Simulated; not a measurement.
# Lu4In4Rh4, PBE: a self-consistent calculation at fixed positions

Program: an electronic-structure code (development build), plane waves with its own PAW datasets. The cell matches entry 1534746 of the Crystallography Open Database, at 1.022 times its volume per atom.

## Input

Lengths are in Å, energies in eV and positions fractional. Keys for the starting density, mixing and convergence are left out.

```yaml
crystal:
  lattice:
    - [6.952886, 0.0, 0.0]
    - [0.0, 4.161055, 0.0]
    - [0.0, 0.0, 8.543297]
  atoms:
    - { symbol: Lu, position: [0.03837, 0.25, 0.82488] }
    - { symbol: Lu, position: [0.46163, 0.75, 0.32488] }
    - { symbol: Lu, position: [0.53837, 0.25, 0.67512] }
    - { symbol: Lu, position: [0.96163, 0.75, 0.17512] }
    - { symbol: In, position: [0.14215, 0.25, 0.44103] }
    - { symbol: In, position: [0.35785, 0.75, 0.94103] }
    - { symbol: In, position: [0.64215, 0.25, 0.05897] }
    - { symbol: In, position: [0.85785, 0.75, 0.55897] }
    - { symbol: Rh, position: [0.74589, 0.25, 0.36541] }
    - { symbol: Rh, position: [0.75411, 0.75, 0.86541] }
    - { symbol: Rh, position: [0.24589, 0.25, 0.13459] }
    - { symbol: Rh, position: [0.25411, 0.75, 0.63459] }
kpoints:
  mp_grid: { grid: [3, 4, 2], shift: [0.0, 0.0, 0.0] }
magnetization:
  spin_polarized: false
scf:
  occupations: { method: fermi_dirac }
  lower_state_search: "off"
hamiltonian:
  pseudopotentials: { kind: paw }
  xc: pbe
basis:
  ecutwfc: 420
```

## Result

- Free energy: -106941.3101 eV per cell, -8911.7758 eV per atom (its zero depends on the PAW datasets)
- Energy extrapolated to zero smearing: -106941.2227 eV per cell
- Valence electrons: 220
- k-points at the start of the run: 12
- Spin: not polarised

Electrons near each atom are the smooth valence density's integral over a sphere (radii in Å: Lu 1.40, In 1.40, Rh 1.40). The spheres may overlap, only waves up to 11 Å⁻¹ are summed, and the values aren't ionic charges.

| Atom | Electrons |
|---|---|
| Lu 1 | 22.86 |
| Lu 2 | 22.86 |
| Lu 3 | 22.86 |
| Lu 4 | 22.86 |
| In 5 | 11.65 |
| In 6 | 11.65 |
| In 7 | 11.65 |
| In 8 | 11.65 |
| Rh 9 | 16.34 |
| Rh 10 | 16.34 |
| Rh 11 | 16.34 |
| Rh 12 | 16.34 |

Long-wave Fourier components of the smooth valence density, as its integral over the cell times exp(-iG·r), in electrons:

| h k l | d, Å | Re | Im |
|---|---|---|---|
| 1 0 1 | 5.393 | 14.3 | 0.00 |
| 1 0 -1 | 5.393 | 14.3 | 0.00 |
| 0 0 2 | 4.272 | -25.6 | 0.00 |
| 0 1 1 | 3.741 | 17.8 | 0.00 |
| 0 1 -1 | 3.741 | -17.8 | 0.00 |
| 1 0 2 | 3.640 | -16.0 | 0.00 |
| 1 0 -2 | 3.640 | 16.0 | 0.00 |
| 2 0 0 | 3.476 | 10.3 | 0.00 |
| 1 1 1 | 3.294 | -14.7 | 0.00 |
| 1 1 -1 | 3.294 | -14.7 | 0.00 |
| 1 -1 1 | 3.294 | 14.7 | 0.00 |
| 1 -1 -1 | 3.294 | 14.7 | 0.00 |
| 2 0 1 | 3.220 | 16.3 | 0.00 |
| 2 0 -1 | 3.220 | -16.3 | 0.00 |

This state isn't known to be the ground state.
